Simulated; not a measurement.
# SrF2, Hartree-Fock: a self-consistent calculation at fixed positions

Program: an electronic-structure code (development build), plane waves with its own PAW datasets. The cell is a known structure type with other elements put in, at an estimated volume. It was generated, and needn't be a real material.

## Input

Lengths are in Å, energies in eV and positions fractional. Keys for the starting density, mixing and convergence are left out.

```yaml
crystal:
  lattice:
    - [0.0, 2.922841, 2.922841]
    - [2.922841, 0.0, 2.922841]
    - [2.922841, 2.922841, 0.0]
  atoms:
    - { symbol: Sr, position: [0.0, 0.0, 0.0] }
    - { symbol: F, position: [0.25, 0.25, 0.25] }
    - { symbol: F, position: [0.75, 0.75, 0.75] }
kpoints:
  mp_grid: { grid: [3, 3, 3], shift: [0, 0, 0] }
magnetization:
  spin_polarized: false
scf:
  occupations: { method: fermi_dirac }
hamiltonian:
  pseudopotentials: { kind: paw }
  xc: hf
basis:
  ecutwfc: 420
```

## Result

The hybrid ran on the mesh above. Its free energy and density were then corrected to a 5×5×5 mesh, by adding the change that a PBE run showed between the two meshes.

- Free energy: -5109.0465 eV per cell, -1703.0155 eV per atom (its zero depends on the PAW datasets)
- Valence electrons: 24
- k-points at the start of the run: 4
- Spin: not polarised

Electrons near each atom are the smooth valence density's integral over a sphere (radii in Å: Sr 1.40, F 0.96). The spheres may overlap, only waves up to 11 Å⁻¹ are summed, and the values aren't ionic charges.

| Atom | Electrons |
|---|---|
| Sr 1 | 7.96 |
| F 2 | 6.85 |
| F 3 | 6.85 |

Long-wave Fourier components of the smooth valence density, as its integral over the cell times exp(-iG·r), in electrons:

| h k l | d, Å | Re | Im |
|---|---|---|---|
| 0 0 1 | 3.375 | 5.31 | 0.00 |
| 0 1 0 | 3.375 | 5.31 | 0.00 |
| 1 0 0 | 3.375 | 5.31 | 0.00 |
| 1 1 1 | 3.375 | 5.31 | 0.00 |
| 0 1 1 | 2.923 | -6.65 | 0.00 |
| 1 0 1 | 2.923 | -6.65 | 0.00 |
| 1 1 0 | 2.923 | -6.65 | 0.00 |
| 1 2 1 | 2.067 | 10.9 | 0.00 |
| 2 1 1 | 2.067 | 10.9 | 0.00 |
| 0 1 -1 | 2.067 | 10.9 | 0.00 |
| 1 0 -1 | 2.067 | 10.9 | 0.00 |
| 1 1 2 | 2.067 | 10.9 | 0.00 |
| 1 -1 0 | 2.067 | 10.9 | 0.00 |
| 0 1 2 | 1.762 | 1.60 | 0.00 |

This state isn't known to be the ground state.
